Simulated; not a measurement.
# Hf, a composed functional: a self-consistent calculation at fixed positions

Program: an electronic-structure code (development build), plane waves with its own PAW datasets. The cell is a known structure type with other elements put in, at an estimated volume. It was generated, and needn't be a real material.

## Input

Lengths are in Å, energies in eV and positions fractional. Keys for the starting density, mixing and convergence are left out.

```yaml
crystal:
  lattice:
    - [-1.684423, 1.684423, 1.684423]
    - [1.684423, -1.684423, 1.684423]
    - [1.684423, 1.684423, -1.684423]
  atoms:
    - { symbol: Hf, position: [0.0, 0.0, 0.0] }
kpoints:
  mp_grid: { grid: [7, 7, 7], shift: [0.0, 0.0, 0.0] }
magnetization:
  spin_polarized: false
scf:
  occupations: { method: fermi_dirac, width: 0.0128 }
  lower_state_search: "off"
hamiltonian:
  pseudopotentials: { kind: paw }
  xc: { exchange: r2scan, correlation: pbe }
basis:
  ecutwfc: 500
```

## Result

- Free energy: -15730.4371 eV per cell, -15730.4371 eV per atom (its zero depends on the PAW datasets)
- Energy extrapolated to zero smearing: -15730.4363 eV per cell
- Valence electrons: 26
- k-points at the start of the run: 20
- Spin: not polarised

Electrons near each atom are the smooth valence density's integral over a sphere (radii in Å: Hf 1.40). The spheres may overlap, only waves up to 11 Å⁻¹ are summed, and the values aren't ionic charges.

| Atom | Electrons |
|---|---|
| Hf 1 | 24.25 |

Long-wave Fourier components of the smooth valence density, as its integral over the cell times exp(-iG·r), in electrons:

| h k l | d, Å | Re | Im |
|---|---|---|---|
| 0 0 1 | 2.382 | 14.5 | 0.00 |
| 0 1 0 | 2.382 | 14.5 | 0.00 |
| 0 1 -1 | 2.382 | 14.5 | 0.00 |
| 1 0 0 | 2.382 | 14.5 | 0.00 |
| 1 0 -1 | 2.382 | 14.5 | 0.00 |
| 1 -1 0 | 2.382 | 14.5 | 0.00 |
| 1 1 -1 | 1.684 | 9.71 | 0.00 |
| 1 -1 1 | 1.684 | 9.71 | 0.00 |
| 1 -1 -1 | 1.684 | 9.71 | 0.00 |
| 0 1 1 | 1.375 | 6.51 | 0.00 |
| 0 1 -2 | 1.375 | 6.51 | 0.00 |
| 0 2 -1 | 1.375 | 6.51 | 0.00 |
| 1 0 1 | 1.375 | 6.51 | 0.00 |
| 1 0 -2 | 1.375 | 6.51 | 0.00 |

This state isn't known to be the ground state.
